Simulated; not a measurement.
# Os2PrNi2, PBEsol: a self-consistent calculation at fixed positions

Program: an electronic-structure code (development build), plane waves with its own PAW datasets. The cell is a known structure type with other elements put in, at an estimated volume. It was generated, and needn't be a real material.

## Input

Lengths are in Å, energies in eV and positions fractional. Keys for the starting density, mixing and convergence are left out.

```yaml
crystal:
  lattice:
    - [0.0, 4.09109698, 0.0]
    - [4.09109698, 0.0, 0.0]
    - [2.04554849, 2.04554849, -4.67857417]
  atoms:
    - { symbol: Os, position: [0.375, 0.375, 0.25], spin: 2, spin_axis: [0.36429, -0.10471, -0.92538] }
    - { symbol: Os, position: [0.625, 0.625, 0.75], spin: 2, spin_axis: [-0.88102, 0.47299, 0.00869] }
    - { symbol: Pr, position: [0.0, 0.0, 0.0], spin: 2, spin_axis: [-0.03479, 0.11624, 0.99261] }
    - { symbol: Ni, position: [0.75, 0.25, 0.5], spin: 2, spin_axis: [0.56982, 0.79908, -0.19177] }
    - { symbol: Ni, position: [0.25, 0.75, 0.5], spin: 2, spin_axis: [0.47992, 0.08042, -0.87362] }
kpoints:
  mp_grid: { grid: [5, 5, 4], shift: [0.5, 0.5, 0.0] }
magnetization:
  noncollinear: true
  spin_orbit: false
scf:
  occupations: { method: fermi_dirac, width: 0.049 }
hamiltonian:
  pseudopotentials: { kind: paw }
  xc: pbesol
basis:
  ecutwfc: 420
```

## Result

- Free energy: -40952.5211 eV per cell, -8190.5042 eV per atom (its zero depends on the PAW datasets)
- Energy extrapolated to zero smearing: -40952.4799 eV per cell
- Valence electrons: 81
- k-points at the start of the run: 100
- Spin: spinor wavefunctions
- Total spin moment of the cell: about (-0.1, 0.2, 1.7) μB

Electrons near each atom are the smooth valence density's integral over a sphere (radii in Å: Os 1.40, Pr 1.40, Ni 1.38). The spheres may overlap, only waves up to 11 Å⁻¹ are summed, and the values aren't ionic charges. The spin moments are the program's own, under a smooth weight round each atom that overlaps its neighbours', so an atom can show some of a neighbour's spin and they needn't add up to the total.

| Atom | Electrons | Spin moment (x, y, z), μB |
|---|---|---|
| Os 1 | 15.18 | 0.00, 0.00, -0.03 |
| Os 2 | 15.18 | 0.00, 0.00, -0.03 |
| Pr 3 | 10.53 | -0.05, 0.16, 1.60 |
| Ni 4 | 18.30 | 0.00, 0.00, -0.01 |
| Ni 5 | 18.30 | 0.00, 0.00, -0.01 |

Long-wave Fourier components of the smooth valence density, as its integral over the cell times exp(-iG·r), in electrons:

| h k l | d, Å | Re | Im |
|---|---|---|---|
| 0 0 1 | 4.679 | -22.8 | 0.00 |
| 0 1 0 | 3.748 | -8.20 | 0.00 |
| 0 1 1 | 3.748 | -8.20 | 0.00 |
| 1 0 0 | 3.748 | -8.20 | 0.00 |
| 1 0 1 | 3.748 | -8.20 | 0.00 |
| 1 1 1 | 2.893 | -4.03 | 0.00 |
| 1 -1 0 | 2.893 | -4.03 | 0.00 |
| 0 1 2 | 2.480 | 14.2 | 0.00 |
| 0 1 -1 | 2.480 | 14.2 | 0.00 |
| 1 0 2 | 2.480 | 14.2 | 0.00 |
| 1 0 -1 | 2.480 | 14.2 | 0.00 |
| 1 1 0 | 2.461 | 28.3 | 0.00 |
| 1 1 2 | 2.461 | 28.3 | 0.00 |
| 1 -1 1 | 2.461 | 28.3 | 0.00 |

This state isn't known to be the ground state. An open f shell has many self-consistent states, and a run often ends in a higher one.
